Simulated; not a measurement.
# Hf5B10Na2Be2H6, a composed functional: a self-consistent calculation at fixed positions

Program: an electronic-structure code (development build), plane waves with its own PAW datasets. The cell is a stack of two films. It was generated, and needn't be a real material.

## Input

Lengths are in Å, energies in eV and positions fractional. Keys for the starting density, mixing and convergence are left out.

```yaml
crystal:
  lattice:
    - [3.240727, -0.057096, -0.076279]
    - [-0.847568, 3.171347, 0.074966]
    - [-0.555342, 0.438478, 23.519125]
  atoms:
    - { symbol: Hf, position: [0.705516, 0.134989, 0.093488] }
    - { symbol: Hf, position: [0.677764, 0.11542, 0.234656] }
    - { symbol: Hf, position: [0.62853, 0.124011, 0.366593] }
    - { symbol: Hf, position: [0.677724, 0.145523, 0.498011] }
    - { symbol: Hf, position: [0.654964, 0.112791, 0.631701] }
    - { symbol: B, position: [0.975136, 0.760036, 0.032596] }
    - { symbol: B, position: [0.984833, 0.786632, 0.168102] }
    - { symbol: B, position: [0.982026, 0.798846, 0.294976] }
    - { symbol: B, position: [0.963473, 0.831242, 0.438538] }
    - { symbol: B, position: [0.958093, 0.717826, 0.560075] }
    - { symbol: B, position: [0.342887, 0.441411, 0.032396] }
    - { symbol: B, position: [0.35124, 0.464737, 0.163513] }
    - { symbol: B, position: [0.333404, 0.473565, 0.30115] }
    - { symbol: B, position: [0.351982, 0.44819, 0.424416] }
    - { symbol: B, position: [0.249435, 0.431137, 0.559834] }
    - { symbol: Na, position: [0.699402, 0.947847, 0.786324] }
    - { symbol: Na, position: [0.614519, 0.931939, 0.936699] }
    - { symbol: Be, position: [0.138418, 0.389927, 0.708674] }
    - { symbol: Be, position: [0.176728, 0.423512, 0.860083] }
    - { symbol: H, position: [0.140335, 0.867208, 0.705776] }
    - { symbol: H, position: [0.168732, 0.943431, 0.857208] }
    - { symbol: H, position: [0.137067, 0.42568, 0.782609] }
    - { symbol: H, position: [0.168266, 0.459098, 0.941129] }
    - { symbol: H, position: [0.586979, 0.375104, 0.705773] }
    - { symbol: H, position: [0.625091, 0.365162, 0.857969] }
kpoints:
  mp_grid: { grid: [6, 6, 1], shift: [0.5, 0.0, 0.0] }
magnetization:
  spin_polarized: false
scf:
  occupations: { method: cold, width: 0.1045 }
  lower_state_search: "off"
hamiltonian:
  pseudopotentials: { kind: paw }
  xc: { exchange: { rpw86: 0.24, pbe: 0.76 }, correlation: pbe }
basis:
  ecutwfc: 420
```

## Result

- Free energy: -83513.9986 eV per cell, -3340.5599 eV per atom (its zero depends on the PAW datasets)
- Energy extrapolated to zero smearing: -83513.9978 eV per cell
- Valence electrons: 188
- k-points at the start of the run: 18
- Spin: not polarised

Electrons near each atom are the smooth valence density's integral over a sphere (radii in Å: Hf 1.40, B 1.15, Na 1.40, Be 1.31, H 0.66). The spheres may overlap, only waves up to 11 Å⁻¹ are summed, and the values aren't ionic charges.

| Atom | Electrons |
|---|---|
| Hf 1 | 24.36 |
| Hf 2 | 24.43 |
| Hf 3 | 24.49 |
| Hf 4 | 24.55 |
| Hf 5 | 24.09 |
| B 6 | 2.88 |
| B 7 | 2.97 |
| B 8 | 3.13 |
| B 9 | 3.00 |
| B 10 | 3.25 |
| B 11 | 2.85 |
| B 12 | 2.91 |
| B 13 | 3.05 |
| B 14 | 3.01 |
| B 15 | 3.25 |
| Na 16 | 8.58 |
| Na 17 | 8.53 |
| Be 18 | 2.37 |
| Be 19 | 2.07 |
| H 20 | 0.67 |
| H 21 | 0.71 |
| H 22 | 0.69 |
| H 23 | 0.64 |
| H 24 | 0.73 |
| H 25 | 0.71 |

Long-wave Fourier components of the smooth valence density, as its integral over the cell times exp(-iG·r), in electrons:

| h k l | d, Å | Re | Im |
|---|---|---|---|
| 0 0 1 | 23.489 | -27.6 | -32.4 |
| 0 0 2 | 11.744 | 5.14 | -18.1 |
| 0 0 3 | 7.830 | -0.42 | -0.34 |
| 0 0 4 | 5.872 | -10.9 | -8.13 |
| 0 0 5 | 4.698 | -5.81 | -14.5 |
| 0 0 6 | 3.915 | -9.71 | 6.47 |
| 0 0 7 | 3.356 | -74.1 | 24.3 |
| 0 1 0 | 3.154 | 67.2 | -55.7 |
| 0 1 1 | 3.141 | -30.6 | 9.71 |
| 1 0 0 | 3.115 | -44.8 | 80.1 |
| 0 1 -1 | 3.112 | 9.21 | 31.1 |
| 1 0 -1 | 3.102 | -4.13 | -22.0 |
| 0 1 2 | 3.074 | -17.2 | -10.3 |
| 1 0 1 | 3.073 | 28.2 | -5.17 |

This state isn't known to be the ground state.
